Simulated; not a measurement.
# KF3Co, LDA +U with spin-orbit coupling: a self-consistent calculation at fixed positions

Program: an electronic-structure code (development build), plane waves with its own PAW datasets. The cell matches entry 2310428 of the Crystallography Open Database, at 0.994 times its volume per atom.

## Input

Lengths are in Å, energies in eV and positions fractional. Keys for the starting density, mixing and convergence are left out.

```yaml
crystal:
  lattice:
    - [4.062378, 0.0, 0.0]
    - [0.0, 4.062378, 0.0]
    - [0.0, 0.0, 4.062378]
  atoms:
    - { symbol: K, position: [0.0, 0.0, 0.0] }
    - { symbol: F, position: [0.0, 0.5, 0.5] }
    - { symbol: F, position: [0.5, 0.0, 0.5] }
    - { symbol: F, position: [0.5, 0.5, 0.0] }
    - { symbol: Co, position: [0.5, 0.5, 0.5], spin: 3, spin_axis: [0.0, 0.0, 1.0] }
kpoints:
  mp_grid: { grid: [5, 5, 5], shift: [0.5, 0.5, 0.5] }
magnetization:
  noncollinear: true
  spin_orbit: true
scf:
  occupations: { method: fermi_dirac, width: 0.0304 }
hamiltonian:
  pseudopotentials: { kind: paw_fr }
  xc: lda
  hubbard:
    projectors: all-electron-ortho-atomic
    sites: [{ species: Co, l: d, u: 3.82, j: 0.96 }]
basis:
  ecutwfc: 420
```

## Result

- Free energy: -8942.5464 eV per cell, -1788.5093 eV per atom (its zero depends on the PAW datasets)
- Energy extrapolated to zero smearing: -8942.5464 eV per cell
- Valence electrons: 47
- k-points at the start of the run: 125 (the crystal's symmetry wasn't imposed)
- Spin: spinor wavefunctions
- Total spin moment of the cell: about (0.0, 0.0, 2.7) μB

Electrons near each atom are the smooth valence density's integral over a sphere (radii in Å: K 1.40, F 0.96, Co 1.39). The spheres may overlap, only waves up to 11 Å⁻¹ are summed, and the values aren't ionic charges. The spin moments are the program's own, under a smooth weight round each atom that overlaps its neighbours', so an atom can show some of a neighbour's spin and they needn't add up to the total.

| Atom | Electrons | Spin moment (x, y, z), μB |
|---|---|---|
| K 1 | 7.85 | 0.00, 0.00, 0.00 |
| F 2 | 6.71 | 0.00, 0.00, 0.21 |
| F 3 | 6.71 | 0.00, 0.00, 0.21 |
| F 4 | 6.71 | 0.00, 0.00, 0.21 |
| Co 5 | 16.52 | 0.00, 0.00, 2.39 |

Eigenvalues of the Hubbard occupation matrices (spin and orbital together):

- Co 5 3d: 0.05 0.10 0.10 1.00 1.00 1.00 1.00 1.00 1.00 1.00

Long-wave Fourier components of the smooth valence density, as its integral over the cell times exp(-iG·r), in electrons:

| h k l | d, Å | Re | Im |
|---|---|---|---|
| 0 0 1 | 4.062 | -13.9 | 0.00 |
| 0 1 0 | 4.062 | -13.8 | 0.00 |
| 1 0 0 | 4.062 | -13.8 | 0.00 |
| 0 1 1 | 2.873 | 11.6 | 0.00 |
| 0 1 -1 | 2.873 | 11.6 | 0.00 |
| 1 0 1 | 2.873 | 11.6 | 0.00 |
| 1 0 -1 | 2.873 | 11.6 | 0.00 |
| 1 1 0 | 2.873 | 11.6 | 0.00 |
| 1 -1 0 | 2.873 | 11.6 | 0.00 |
| 1 1 1 | 2.345 | 6.90 | 0.00 |
| 1 1 -1 | 2.345 | 6.90 | 0.00 |
| 1 -1 1 | 2.345 | 6.91 | 0.00 |
| 1 -1 -1 | 2.345 | 6.91 | 0.00 |
| 0 0 2 | 2.031 | 24.9 | 0.00 |

A later search on this cell and these settings reached a state 1.8 meV per atom lower, so the state above isn't the ground state.
